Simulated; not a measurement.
# Na2Yb2Se4, PBE +U: a self-consistent calculation at fixed positions

Program: an electronic-structure code (development build), plane waves with its own PAW datasets. The cell matches entry 8100306 of the Crystallography Open Database, at 1.013 times its volume per atom.

## Input

Lengths are in Å, energies in eV and positions fractional. Keys for the starting density, mixing and convergence are left out.

```yaml
crystal:
  lattice:
    - [4.0748819, 2.35263962, 13.90972308]
    - [-2.03744095, 1.17631981, 6.95486154]
    - [0.0, -2.35262957, 6.95486154]
  atoms:
    - { symbol: Na, position: [0.0, 0.0, 0.0] }
    - { symbol: Na, position: [0.5, 0.0, 0.0] }
    - { symbol: Yb, position: [0.25, 0.5, 0.5], spin: 1.0 }
    - { symbol: Yb, position: [0.75, 0.5, 0.5], spin: -1.0 }
    - { symbol: Se, position: [0.12119, 0.24238, 0.24238] }
    - { symbol: Se, position: [0.62119, 0.24238, 0.24238] }
    - { symbol: Se, position: [0.37881, 0.75762, 0.75762] }
    - { symbol: Se, position: [0.87881, 0.75762, 0.75762] }
kpoints:
  mp_grid: { grid: [3, 5, 5], shift: [0.0, 0.5, 0.5] }
magnetization:
  spin_polarized: true
scf:
  occupations: { method: fermi_dirac }
hamiltonian:
  pseudopotentials: { kind: paw }
  xc: pbe
  hubbard: { projectors: atomic, sites: [{ species: Yb, l: f, u_eff: 4.08 }] }
basis:
  ecutwfc: 420
```

## Result

- Free energy: -52449.6559 eV per cell, -6556.2070 eV per atom (its zero depends on the PAW datasets)
- Energy extrapolated to zero smearing: -52449.5733 eV per cell
- Valence electrons: 130
- k-points at the start of the run: 24
- Spin: collinear
- Total spin moment of the cell: about 0.0 μB

Electrons near each atom are the smooth valence density's integral over a sphere (radii in Å: Na 1.40, Yb 1.40, Se 1.40). The spheres may overlap, only waves up to 11 Å⁻¹ are summed, and the values aren't ionic charges. The spin moments are the program's own, from other spheres that don't overlap.

| Atom | Electrons | Spin moment, μB |
|---|---|---|
| Na 1 | 8.25 | 0.00 |
| Na 2 | 8.25 | 0.00 |
| Yb 3 | 21.96 | 0.58 |
| Yb 4 | 21.96 | -0.58 |
| Se 5 | 15.08 | 0.01 |
| Se 6 | 15.08 | -0.01 |
| Se 7 | 15.08 | 0.01 |
| Se 8 | 15.08 | -0.01 |

Long-wave Fourier components of the smooth valence density, as its integral over the cell times exp(-iG·r), in electrons:

| h k l | d, Å | Re | Im |
|---|---|---|---|
| 2 1 1 | 6.955 | -35.7 | 0.00 |
| 2 0 0 | 3.479 | -19.0 | 0.00 |
| 0 1 0 | 3.479 | -19.0 | 0.00 |
| 0 0 1 | 3.479 | -19.0 | 0.00 |
| 4 2 2 | 3.477 | 3.61 | 0.00 |
| 0 1 1 | 3.343 | 2.02 | 0.00 |
| 2 0 1 | 3.343 | 2.00 | 0.00 |
| 2 1 0 | 3.343 | 2.00 | 0.00 |
| 4 1 1 | 2.923 | 87.5 | 0.00 |
| 2 2 1 | 2.923 | 87.5 | 0.00 |
| 2 1 2 | 2.923 | 87.5 | 0.00 |
| 4 1 2 | 2.695 | -8.23 | 0.00 |
| 4 2 1 | 2.695 | -8.23 | 0.00 |
| 2 2 2 | 2.695 | -8.23 | 0.00 |

This state isn't known to be the ground state.
